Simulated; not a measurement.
# Se6Tl4Sn2, PBE: a self-consistent calculation at fixed positions

Program: an electronic-structure code (development build), plane waves with its own PAW datasets. The cell is a slab in vacuum. It was generated, and needn't be a real material.

## Input

Lengths are in Å, energies in eV and positions fractional. Keys for the starting density, mixing and convergence are left out.

```yaml
crystal:
  lattice:
    - [7.72927, 0.0, 0.0]
    - [-0.822701, 12.165179, 0.0]
    - [0.0, 0.0, 21.27992753]
  atoms:
    - { symbol: Se, position: [0.022627, 0.18538, 0.49439881] }
    - { symbol: Se, position: [0.995814, 0.87338, 0.53665597] }
    - { symbol: Tl, position: [0.258651, 0.009144, 0.4343068] }
    - { symbol: Tl, position: [0.765207, 0.986573, 0.43349112] }
    - { symbol: Tl, position: [0.204374, 0.690117, 0.45641723] }
    - { symbol: Tl, position: [0.810199, 0.366221, 0.56535851] }
    - { symbol: Sn, position: [0.244135, 0.335428, 0.48621514] }
    - { symbol: Sn, position: [0.751559, 0.741235, 0.54925447] }
    - { symbol: Se, position: [0.530464, 0.200746, 0.50499967] }
    - { symbol: Se, position: [0.471044, 0.855973, 0.53346114] }
    - { symbol: Se, position: [0.281886, 0.493825, 0.56650888] }
    - { symbol: Se, position: [0.749182, 0.588658, 0.46206552] }
kpoints:
  mp_grid: { grid: [3, 2, 1], shift: [0.5, 0.5, 0.0] }
magnetization:
  spin_polarized: false
scf:
  occupations: { method: fermi_dirac }
hamiltonian:
  pseudopotentials: { kind: paw }
  xc: pbe
basis:
  ecutwfc: 420
efield:
  axis: 3
  dipole_correction: true
```

## Result

- Free energy: -90639.6515 eV per cell, -7553.3043 eV per atom (its zero depends on the PAW datasets)
- Energy extrapolated to zero smearing: -90639.5219 eV per cell
- Valence electrons: 176
- k-points at the start of the run: 3
- Spin: not polarised

Electrons near each atom are the smooth valence density's integral over a sphere (radii in Å: Se 1.40, Tl 1.40, Sn 1.40). The spheres may overlap, only waves up to 11 Å⁻¹ are summed, and the values aren't ionic charges.

| Atom | Electrons |
|---|---|
| Se 1 | 14.96 |
| Se 2 | 14.97 |
| Tl 3 | 11.12 |
| Tl 4 | 11.12 |
| Tl 5 | 11.12 |
| Tl 6 | 11.12 |
| Sn 7 | 12.16 |
| Sn 8 | 12.19 |
| Se 9 | 14.76 |
| Se 10 | 14.81 |
| Se 11 | 14.80 |
| Se 12 | 14.80 |

Long-wave Fourier components of the smooth valence density, as its integral over the cell times exp(-iG·r), in electrons:

| h k l | d, Å | Re | Im |
|---|---|---|---|
| 0 0 1 | 21.280 | -167 | 4.01 |
| 0 1 0 | 12.165 | 6.90 | 6.33 |
| 0 0 2 | 10.640 | 142 | -7.50 |
| 0 1 1 | 10.561 | -7.93 | -15.3 |
| 0 1 -1 | 10.561 | -5.75 | 4.82 |
| 0 1 2 | 8.009 | 9.28 | 18.8 |
| 0 1 -2 | 8.009 | 4.17 | -14.5 |
| 1 0 0 | 7.712 | 5.72 | -1.67 |
| 1 0 1 | 7.250 | -7.30 | 0.56 |
| 1 0 -1 | 7.250 | -3.31 | 3.00 |
| 0 0 3 | 7.093 | -107 | 10.0 |
| 1 -1 0 | 6.722 | 14.2 | 3.70 |
| 1 -1 1 | 6.409 | -19.1 | -3.14 |
| 1 -1 -1 | 6.409 | -9.06 | -3.12 |

This state isn't known to be the ground state.
